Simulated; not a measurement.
# Li4Ge6Nd6, r2SCAN: a self-consistent calculation at fixed positions

Program: an electronic-structure code (development build), plane waves with its own PAW datasets. The cell is a known structure type with other elements put in, at an estimated volume. It was generated, and needn't be a real material.

## Input

Lengths are in Å, energies in eV and positions fractional. Keys for the starting density, mixing and convergence are left out.

```yaml
crystal:
  lattice:
    - [4.097097, 0.0, 0.0]
    - [2.048548, -5.420193, 0.0]
    - [0.0, 0.0, -14.542055]
  atoms:
    - { symbol: Li, position: [0.711, 0.578, 0.92] }
    - { symbol: Li, position: [0.289, 0.422, 0.42] }
    - { symbol: Li, position: [0.289, 0.422, 0.08] }
    - { symbol: Li, position: [0.711, 0.578, 0.58] }
    - { symbol: Ge, position: [0.127, 0.746, 0.956] }
    - { symbol: Ge, position: [0.873, 0.254, 0.456] }
    - { symbol: Ge, position: [0.873, 0.254, 0.044] }
    - { symbol: Ge, position: [0.127, 0.746, 0.544] }
    - { symbol: Nd, position: [0.428, 0.144, 0.895] }
    - { symbol: Nd, position: [0.572, 0.856, 0.395] }
    - { symbol: Nd, position: [0.572, 0.856, 0.105] }
    - { symbol: Nd, position: [0.428, 0.144, 0.605] }
    - { symbol: Nd, position: [0.138, 0.724, 0.75] }
    - { symbol: Nd, position: [0.862, 0.276, 0.25] }
    - { symbol: Ge, position: [0.836, 0.328, 0.75] }
    - { symbol: Ge, position: [0.164, 0.672, 0.25] }
kpoints:
  mp_grid: { grid: [5, 4, 2], shift: [0.0, 0.5, 0.5] }
magnetization:
  spin_polarized: false
scf:
  occupations: { method: fermi_dirac }
  lower_state_search: standard
hamiltonian:
  pseudopotentials: { kind: paw }
  xc: r2scan
basis:
  ecutwfc: 500
```

## Result

- Free energy: -70702.0773 eV per cell, -4418.8798 eV per atom (its zero depends on the PAW datasets)
- Valence electrons: 180
- Spin: not polarised

Electrons near each atom are the smooth valence density's integral over a sphere (radii in Å: Li 1.40, Ge 1.40, Nd 1.40). The spheres may overlap, only waves up to 11 Å⁻¹ are summed, and the values aren't ionic charges.

| Atom | Electrons |
|---|---|
| Li 1 | 3.30 |
| Li 2 | 3.30 |
| Li 3 | 3.30 |
| Li 4 | 3.30 |
| Ge 5 | 13.16 |
| Ge 6 | 13.16 |
| Ge 7 | 13.16 |
| Ge 8 | 13.16 |
| Nd 9 | 11.60 |
| Nd 10 | 11.60 |
| Nd 11 | 11.60 |
| Nd 12 | 11.60 |
| Nd 13 | 11.57 |
| Nd 14 | 11.57 |
| Ge 15 | 13.08 |
| Ge 16 | 13.08 |

Long-wave Fourier components of the smooth valence density, as its integral over the cell times exp(-iG·r), in electrons:

| h k l | d, Å | Re | Im |
|---|---|---|---|
| 0 0 2 | 7.271 | 12.1 | 0.00 |
| 0 1 0 | 5.420 | 1.13 | 0.00 |
| 0 1 1 | 5.079 | 5.60 | 0.00 |
| 0 1 -1 | 5.079 | -5.60 | 0.00 |
| 0 1 2 | 4.346 | 14.5 | 0.00 |
| 0 1 -2 | 4.346 | 14.5 | 0.00 |
| 1 0 0 | 3.833 | 20.8 | 0.00 |
| 1 1 0 | 3.833 | 20.8 | 0.00 |
| 1 0 1 | 3.706 | 7.17 | 0.00 |
| 1 0 -1 | 3.706 | -7.17 | 0.00 |
| 1 1 1 | 3.706 | -7.17 | 0.00 |
| 1 1 -1 | 3.706 | 7.17 | 0.00 |
| 0 0 4 | 3.635 | 25.1 | 0.00 |
| 0 1 3 | 3.613 | -16.0 | 0.00 |

This state isn't known to be the ground state.
